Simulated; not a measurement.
# Au2Sb4La2, PBE: a self-consistent calculation at fixed positions

Program: an electronic-structure code (development build), plane waves with its own PAW datasets. The cell is strained, with displaced atoms. It was generated, and needn't be a real material.

## Input

Lengths are in Å, energies in eV and positions fractional. Keys for the starting density, mixing and convergence are left out.

```yaml
crystal:
  lattice:
    - [4.414458, -0.13873, -0.02014]
    - [-0.13873, 4.364718, -0.010279]
    - [-0.047362, -0.024172, 10.256094]
  atoms:
    - { symbol: Au, position: [0.740036, 0.170297, 0.976525] }
    - { symbol: Au, position: [0.175041, 0.718438, 0.023354] }
    - { symbol: Sb, position: [0.340079, 0.217807, 0.187585] }
    - { symbol: Sb, position: [0.698267, 0.766234, 0.796397] }
    - { symbol: La, position: [0.168672, 0.217052, 0.753122] }
    - { symbol: La, position: [0.707927, 0.711662, 0.275538] }
    - { symbol: Sb, position: [0.751904, 0.17602, 0.526778] }
    - { symbol: Sb, position: [0.254497, 0.774273, 0.507365] }
kpoints:
  mp_grid: { grid: [4, 4, 2], shift: [0.0, 0.5, 0.5] }
magnetization:
  spin_polarized: false
scf:
  occupations: { method: fermi_dirac }
  lower_state_search: "off"
hamiltonian:
  pseudopotentials: { kind: paw }
  xc: pbe
basis:
  ecutwfc: 420
```

## Result

- Free energy: -64740.2233 eV per cell, -8092.5279 eV per atom (its zero depends on the PAW datasets)
- Energy extrapolated to zero smearing: -64740.1903 eV per cell
- Valence electrons: 120
- k-points at the start of the run: 16
- Spin: not polarised

Electrons near each atom are the smooth valence density's integral over a sphere (radii in Å: Au 1.40, Sb 1.40, La 1.40). The spheres may overlap, only waves up to 11 Å⁻¹ are summed, and the values aren't ionic charges.

| Atom | Electrons |
|---|---|
| Au 1 | 17.93 |
| Au 2 | 17.81 |
| Sb 3 | 13.30 |
| Sb 4 | 13.32 |
| La 5 | 8.41 |
| La 6 | 8.36 |
| Sb 7 | 13.24 |
| Sb 8 | 13.23 |

Long-wave Fourier components of the smooth valence density, as its integral over the cell times exp(-iG·r), in electrons:

| h k l | d, Å | Re | Im |
|---|---|---|---|
| 0 0 1 | 10.256 | 15.9 | 3.66 |
| 0 0 2 | 5.128 | 20.7 | -4.36 |
| 1 0 0 | 4.408 | -2.56 | 3.35 |
| 0 1 0 | 4.358 | 14.3 | 2.71 |
| 1 0 -1 | 4.063 | 15.6 | -5.56 |
| 1 0 1 | 4.036 | -9.92 | 5.70 |
| 0 1 -1 | 4.019 | 2.55 | -5.71 |
| 0 1 1 | 4.004 | -4.64 | 2.34 |
| 0 0 3 | 3.419 | -9.35 | 3.00 |
| 1 0 -2 | 3.358 | 26.6 | -0.94 |
| 0 1 -2 | 3.329 | 15.1 | 1.78 |
| 1 0 2 | 3.327 | -7.03 | -1.55 |
| 0 1 2 | 3.312 | -1.41 | 1.42 |
| 1 -1 0 | 3.202 | -16.8 | 3.91 |

This state isn't known to be the ground state.
